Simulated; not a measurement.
# Fe2O4, PBE: a self-consistent calculation at fixed positions

Program: an electronic-structure code (development build), plane waves with its own PAW datasets. The cell is a known structure type with other elements put in, at an estimated volume. It was generated, and needn't be a real material.

## Input

Lengths are in Å, energies in eV and positions fractional. Keys for the starting density, mixing and convergence are left out.

```yaml
crystal:
  lattice:
    - [4.49914141, 0.0, 0.0]
    - [0.0, 4.49914141, 0.0]
    - [0.0, 0.0, 2.95751815]
  atoms:
    - { symbol: Fe, position: [0.0, 0.0, 0.0], spin: 4.0 }
    - { symbol: Fe, position: [0.5, 0.5, 0.5], spin: 4.0 }
    - { symbol: O, position: [0.304, 0.304, 0.0] }
    - { symbol: O, position: [0.696, 0.696, 0.0] }
    - { symbol: O, position: [0.804, 0.196, 0.5] }
    - { symbol: O, position: [0.196, 0.804, 0.5] }
kpoints:
  mp_grid: { grid: [4, 4, 6], shift: [0.0, 0.0, 0.5] }
magnetization:
  spin_polarized: true
scf:
  occupations: { method: fermi_dirac }
hamiltonian:
  pseudopotentials: { kind: paw }
  xc: pbe
basis:
  ecutwfc: 420
```

## Result

- Free energy: -11227.8279 eV per cell, -1871.3046 eV per atom (its zero depends on the PAW datasets)
- Energy extrapolated to zero smearing: -11227.7582 eV per cell
- Valence electrons: 56
- k-points at the start of the run: 48 (the crystal's symmetry wasn't imposed)
- Spin: collinear
- Total spin moment of the cell: about 0.0 μB

Electrons near each atom are the smooth valence density's integral over a sphere (radii in Å: Fe 1.40, O 0.95). The spheres may overlap, only waves up to 11 Å⁻¹ are summed, and the values aren't ionic charges. The spin moments are the program's own, from other spheres that don't overlap.

| Atom | Electrons | Spin moment, μB |
|---|---|---|
| Fe 1 | 16.53 | -1.75 |
| Fe 2 | 16.53 | 1.75 |
| O 3 | 5.61 | 0.04 |
| O 4 | 5.61 | 0.04 |
| O 5 | 5.61 | -0.04 |
| O 6 | 5.61 | -0.04 |

Long-wave Fourier components of the smooth valence density, as its integral over the cell times exp(-iG·r), in electrons:

| h k l | d, Å | Re | Im |
|---|---|---|---|
| 1 1 0 | 3.181 | 25.0 | 0.00 |
| 1 -1 0 | 3.181 | 25.0 | 0.00 |
| 0 1 1 | 2.471 | 14.8 | 0.00 |
| 0 1 -1 | 2.471 | 14.8 | 0.00 |
| 1 0 1 | 2.471 | 14.8 | 0.00 |
| 1 0 -1 | 2.471 | 14.8 | 0.00 |
| 0 2 0 | 2.250 | 7.88 | 0.00 |
| 2 0 0 | 2.250 | 7.88 | 0.00 |
| 1 1 1 | 2.166 | -11.7 | 0.00 |
| 1 1 -1 | 2.166 | -11.7 | 0.00 |
| 1 -1 1 | 2.166 | 11.7 | 0.00 |
| 1 -1 -1 | 2.166 | 11.7 | 0.00 |
| 1 2 0 | 2.012 | 7.17 | 0.00 |
| 1 -2 0 | 2.012 | -7.17 | 0.00 |

This state isn't known to be the ground state.
